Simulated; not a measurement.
# Sc2O4Cu2, r2SCAN +U: a self-consistent calculation at fixed positions

Program: an electronic-structure code (development build), plane waves with its own PAW datasets. The cell matches entry 1531592 of the Crystallography Open Database, at 0.974 times its volume per atom.

## Input

Lengths are in Å, energies in eV and positions fractional. Keys for the starting density, mixing and convergence are left out.

```yaml
crystal:
  lattice:
    - [3.20821652, 0.0, 0.0]
    - [-1.60410826, 2.77839579, 0.0]
    - [0.0, 0.0, 11.26806131]
  atoms:
    - { symbol: Sc, position: [0.0, 0.0, 0.0] }
    - { symbol: Sc, position: [0.0, 0.0, 0.5] }
    - { symbol: O, position: [0.3333, 0.6667, 0.0894] }
    - { symbol: O, position: [0.6666, 0.3333, 0.5894] }
    - { symbol: O, position: [0.3333, 0.6667, 0.4106] }
    - { symbol: O, position: [0.6667, 0.3334, 0.9106] }
    - { symbol: Cu, position: [0.3333, 0.6667, 0.25] }
    - { symbol: Cu, position: [0.6666, 0.3333, 0.75] }
kpoints:
  mp_grid: { grid: [6, 6, 2], shift: [0.0, 0.0, 0.5] }
magnetization:
  spin_polarized: false
scf:
  occupations: { method: fermi_dirac }
hamiltonian:
  pseudopotentials: { kind: paw }
  xc: r2scan
  hubbard:
    projectors: all-electron-ortho-atomic
    sites: [{ species: Cu, l: d, u_eff: 3.19 }]
basis:
  ecutwfc: 500
```

## Result

- Free energy: -19827.4502 eV per cell, -2478.4313 eV per atom (its zero depends on the PAW datasets)
- Energy extrapolated to zero smearing: -19827.4502 eV per cell
- Valence electrons: 84
- k-points at the start of the run: 36
- Spin: not polarised

Electrons near each atom are the smooth valence density's integral over a sphere (radii in Å: Sc 1.40, O 0.95, Cu 1.40). The spheres may overlap, only waves up to 11 Å⁻¹ are summed, and the values aren't ionic charges.

| Atom | Electrons |
|---|---|
| Sc 1 | 9.98 |
| Sc 2 | 9.98 |
| O 3 | 5.83 |
| O 4 | 5.83 |
| O 5 | 5.83 |
| O 6 | 5.83 |
| Cu 7 | 19.15 |
| Cu 8 | 19.15 |

Eigenvalues of the Hubbard occupation matrices (for one spin):

- Cu 7 3d: 0.87 0.99 0.99 1.00 1.00
- Cu 8 3d: 0.87 0.99 0.99 1.00 1.00

Long-wave Fourier components of the smooth valence density, as its integral over the cell times exp(-iG·r), in electrons:

| h k l | d, Å | Re | Im |
|---|---|---|---|
| 0 0 2 | 5.634 | -7.16 | 0.00 |
| 0 0 4 | 2.817 | 29.6 | 0.00 |
| 1 0 0 | 2.778 | -11.0 | -0.01 |
| 1 -1 0 | 2.778 | -11.0 | -0.01 |
| 0 1 0 | 2.778 | -11.0 | 0.00 |
| 1 0 1 | 2.698 | -31.7 | -0.01 |
| 1 0 -1 | 2.698 | 31.7 | 0.01 |
| 1 -1 1 | 2.698 | 31.7 | 0.01 |
| 1 -1 -1 | 2.698 | -31.7 | -0.01 |
| 0 1 1 | 2.698 | 31.7 | 0.00 |
| 0 1 -1 | 2.698 | -31.7 | 0.00 |
| 1 0 2 | 2.492 | 20.4 | 0.01 |
| 1 0 -2 | 2.492 | 20.4 | 0.00 |
| 1 -1 2 | 2.492 | 20.4 | 0.00 |

This state isn't known to be the ground state.
